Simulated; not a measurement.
# SeSF2Tb2, r2SCAN with spin-orbit coupling: a self-consistent calculation at fixed positions

Program: an electronic-structure code (development build), plane waves with its own PAW datasets. The cell is a crystal's, with a point defect. It was generated, and needn't be a real material.

## Input

Lengths are in Å, energies in eV and positions fractional. Keys for the starting density, mixing and convergence are left out.

```yaml
crystal:
  lattice:
    - [3.927964, -0.054984, 0.088021]
    - [-0.054984, 3.888725, -0.013789]
    - [0.157981, -0.024748, 6.633185]
  atoms:
    - { symbol: Se, position: [0.216553, 0.329689, 0.663601] }
    - { symbol: S, position: [0.704127, 0.75656, 0.38071] }
    - { symbol: F, position: [0.717598, 0.210165, 0.992786] }
    - { symbol: F, position: [0.211778, 0.764929, 0.003325] }
    - { symbol: Tb, position: [0.245848, 0.287943, 0.232762], spin: 6, spin_axis: [0.02381, -0.00373, 0.99971] }
    - { symbol: Tb, position: [0.762024, 0.754718, 0.769556], spin: 6, spin_axis: [0.02381, -0.00373, 0.99971] }
kpoints:
  mp_grid: { grid: [5, 5, 3], shift: [0.5, 0.0, 0.5] }
magnetization:
  noncollinear: true
  spin_orbit: true
scf:
  occupations: { method: fermi_dirac }
hamiltonian:
  pseudopotentials: { kind: paw_fr }
  xc: r2scan
basis:
  ecutwfc: 500
```

## Result

- Free energy: -27886.9442 eV per cell, -4647.8240 eV per atom (its zero depends on the PAW datasets)
- Energy extrapolated to zero smearing: -27886.9283 eV per cell
- Valence electrons: 74
- k-points at the start of the run: 75
- Spin: spinor wavefunctions
- Total spin moment of the cell: about (0.3, 0.0, 11.9) μB

Electrons near each atom are the smooth valence density's integral over a sphere (radii in Å: Se 1.40, S 1.32, F 0.96, Tb 1.40). The spheres may overlap, only waves up to 11 Å⁻¹ are summed, and the values aren't ionic charges. The spin moments are the program's own, under a smooth weight round each atom that overlaps its neighbours', so an atom can show some of a neighbour's spin and they needn't add up to the total.

| Atom | Electrons | Spin moment (x, y, z), μB |
|---|---|---|
| Se 1 | 15.41 | 0.00, 0.00, 0.01 |
| S 2 | 5.49 | 0.00, 0.00, 0.00 |
| F 3 | 6.76 | 0.00, 0.00, 0.08 |
| F 4 | 6.76 | 0.00, 0.00, 0.07 |
| Tb 5 | 16.57 | 0.14, -0.02, 5.71 |
| Tb 6 | 16.81 | 0.14, -0.02, 5.75 |

Long-wave Fourier components of the smooth valence density, as its integral over the cell times exp(-iG·r), in electrons:

| h k l | d, Å | Re | Im |
|---|---|---|---|
| 0 0 1 | 6.628 | 5.74 | 9.26 |
| 1 0 0 | 3.924 | 3.19 | -8.70 |
| 0 1 0 | 3.888 | -6.65 | -6.72 |
| 1 0 1 | 3.447 | -13.5 | 7.27 |
| 0 1 -1 | 3.362 | 17.5 | 4.98 |
| 0 1 1 | 3.344 | -8.33 | 1.75 |
| 0 0 2 | 3.314 | -17.8 | -6.55 |
| 1 0 -1 | 3.310 | 12.7 | 0.65 |
| 1 -1 0 | 2.801 | 21.2 | 8.48 |
| 1 1 0 | 2.724 | -23.1 | 8.80 |
| 1 -1 1 | 2.615 | -14.9 | 0.27 |
| 1 0 2 | 2.591 | -17.6 | 2.32 |
| 1 -1 -1 | 2.546 | -10.5 | -10.2 |
| 1 1 1 | 2.544 | 11.6 | -4.60 |

This state isn't known to be the ground state. An open f shell has many self-consistent states, and a run often ends in a higher one.
